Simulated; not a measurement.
# AsSbSrMn2, a composed functional: a self-consistent calculation at fixed positions

Program: an electronic-structure code (development build), plane waves with its own PAW datasets. The cell is a crystal's, with a point defect. It was generated, and needn't be a real material.

## Input

Lengths are in Å, energies in eV and positions fractional. Keys for the starting density, mixing and convergence are left out.

```yaml
crystal:
  lattice:
    - [2.286493, 3.578768, -0.031996]
    - [-2.344701, 3.612375, -0.100878]
    - [0.116089, -0.129289, 7.388951]
  atoms:
    - { symbol: As, position: [0.293767, 0.257022, 0.189185] }
    - { symbol: Sb, position: [0.626561, 0.641615, 0.71002] }
    - { symbol: Sr, position: [0.007052, 0.92901, 0.020315] }
    - { symbol: Mn, position: [0.294294, 0.309761, 0.620124], spin: 4.5 }
    - { symbol: Mn, position: [0.706913, 0.680737, 0.359143], spin: 4.5 }
kpoints:
  mp_grid: { grid: [3, 3, 1], shift: [0, 0, 0] }
magnetization:
  spin_polarized: true
scf:
  occupations: { method: fermi_dirac }
hamiltonian:
  pseudopotentials: { kind: paw }
  xc:
    exchange: pbe
    correlation: pbe
    exx: [{ coeff: 0.292, omega: 1.192 }, { coeff: 0.114 }]
basis:
  ecutwfc: 420
```

## Result

The hybrid ran on the mesh above. Its free energy and density were then corrected to a 5×5×3 mesh, by adding the change that a PBE run showed between the two meshes.

- Free energy: -22690.0840 eV per cell, -4538.0168 eV per atom (its zero depends on the PAW datasets)
- Valence electrons: 70
- k-points at the start of the run: 5
- Spin: collinear
- Total spin moment of the cell: about -0.1 μB

Electrons near each atom are the smooth valence density's integral over a sphere (radii in Å: As 1.40, Sb 1.40, Sr 1.40, Mn 1.40). The spheres may overlap, only waves up to 11 Å⁻¹ are summed, and the values aren't ionic charges. The spin moments are the program's own, from other spheres that don't overlap.

| Atom | Electrons | Spin moment, μB |
|---|---|---|
| As 1 | 14.25 | 0.01 |
| Sb 2 | 13.46 | 0.01 |
| Sr 3 | 8.24 | 0.01 |
| Mn 4 | 14.07 | -4.17 |
| Mn 5 | 13.90 | 4.32 |

Long-wave Fourier components of the smooth valence density, as its integral over the cell times exp(-iG·r), in electrons:

| h k l | d, Å | Re | Im |
|---|---|---|---|
| 0 0 1 | 7.383 | -8.64 | -2.13 |
| 0 1 0 | 3.918 | -11.2 | -1.03 |
| 1 0 0 | 3.866 | -11.1 | -3.85 |
| 0 0 2 | 3.691 | -13.4 | -14.7 |
| 1 1 0 | 3.594 | -24.3 | -4.94 |
| 0 1 -1 | 3.527 | 15.0 | 2.91 |
| 1 0 1 | 3.434 | 8.84 | -9.42 |
| 1 0 -1 | 3.417 | 11.2 | -0.54 |
| 0 1 1 | 3.398 | 9.47 | -7.94 |
| 1 1 -1 | 3.277 | 9.99 | -2.95 |
| 1 1 1 | 3.187 | 14.8 | 13.3 |
| 0 1 -2 | 2.749 | 29.8 | -0.72 |
| 1 0 2 | 2.678 | -10.8 | 2.49 |
| 1 0 -2 | 2.662 | 32.5 | -4.64 |

This state isn't known to be the ground state.
